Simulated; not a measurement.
# Th2Mg4, r2SCAN: a self-consistent calculation at fixed positions

Program: an electronic-structure code (development build), plane waves with its own PAW datasets. The cell is a known structure type with other elements put in, at an estimated volume, with no exact symmetry. It was generated, and needn't be a real material.

## Input

Lengths are in Å, energies in eV and positions fractional. Keys for the starting density, mixing and convergence are left out.

```yaml
crystal:
  lattice:
    - [-0.00928094, 4.34059309, 4.31890198]
    - [4.452313, -0.06840478, 4.37802582]
    - [4.4303231, 4.37772601, -0.04641386]
  atoms:
    - { symbol: Th, position: [0.027031, 0.025011, 0.014909] }
    - { symbol: Th, position: [0.160483, 0.266745, 0.267499] }
    - { symbol: Mg, position: [0.643247, 0.662132, 0.625623] }
    - { symbol: Mg, position: [0.137065, 0.652481, 0.609687] }
    - { symbol: Mg, position: [0.609448, 0.607687, 0.09519] }
    - { symbol: Mg, position: [0.653413, 0.115153, 0.657223] }
kpoints:
  mp_grid: { grid: [4, 4, 4], shift: [0.0, 0.0, 0.5] }
magnetization:
  spin_polarized: false
scf:
  occupations: { method: fermi_dirac }
  lower_state_search: "off"
hamiltonian:
  pseudopotentials: { kind: paw }
  xc: r2scan
basis:
  ecutwfc: 500
```

## Result

- Free energy: -34193.8214 eV per cell, -5698.9702 eV per atom (its zero depends on the PAW datasets)
- Energy extrapolated to zero smearing: -34193.7326 eV per cell
- Valence electrons: 64
- k-points at the start of the run: 32
- Spin: not polarised

Electrons near each atom are the smooth valence density's integral over a sphere (radii in Å: Th 1.40, Mg 1.40). The spheres may overlap, only waves up to 11 Å⁻¹ are summed, and the values aren't ionic charges.

| Atom | Electrons |
|---|---|
| Th 1 | 8.47 |
| Th 2 | 8.48 |
| Mg 3 | 8.91 |
| Mg 4 | 8.91 |
| Mg 5 | 8.95 |
| Mg 6 | 8.93 |

Long-wave Fourier components of the smooth valence density, as its integral over the cell times exp(-iG·r), in electrons:

| h k l | d, Å | Re | Im |
|---|---|---|---|
| 0 1 0 | 5.142 | -2.82 | 5.08 |
| 0 0 1 | 5.109 | -3.44 | 5.46 |
| 1 0 0 | 5.050 | 0.49 | 4.91 |
| 1 1 1 | 5.036 | -5.78 | -9.30 |
| 0 1 1 | 4.446 | -3.92 | -0.45 |
| 1 0 1 | 4.392 | -6.12 | -4.49 |
| 1 1 0 | 4.371 | 2.25 | -4.87 |
| 0 1 -1 | 3.136 | 7.83 | -5.12 |
| 1 -1 0 | 3.136 | 7.31 | 4.25 |
| 1 2 1 | 3.121 | 7.23 | 5.81 |
| 1 1 2 | 3.114 | 7.85 | -6.44 |
| 1 0 -1 | 3.112 | 7.08 | 3.39 |
| 2 1 1 | 3.062 | 4.61 | 5.65 |
| 0 2 1 | 2.687 | 18.3 | 5.27 |

This state isn't known to be the ground state.
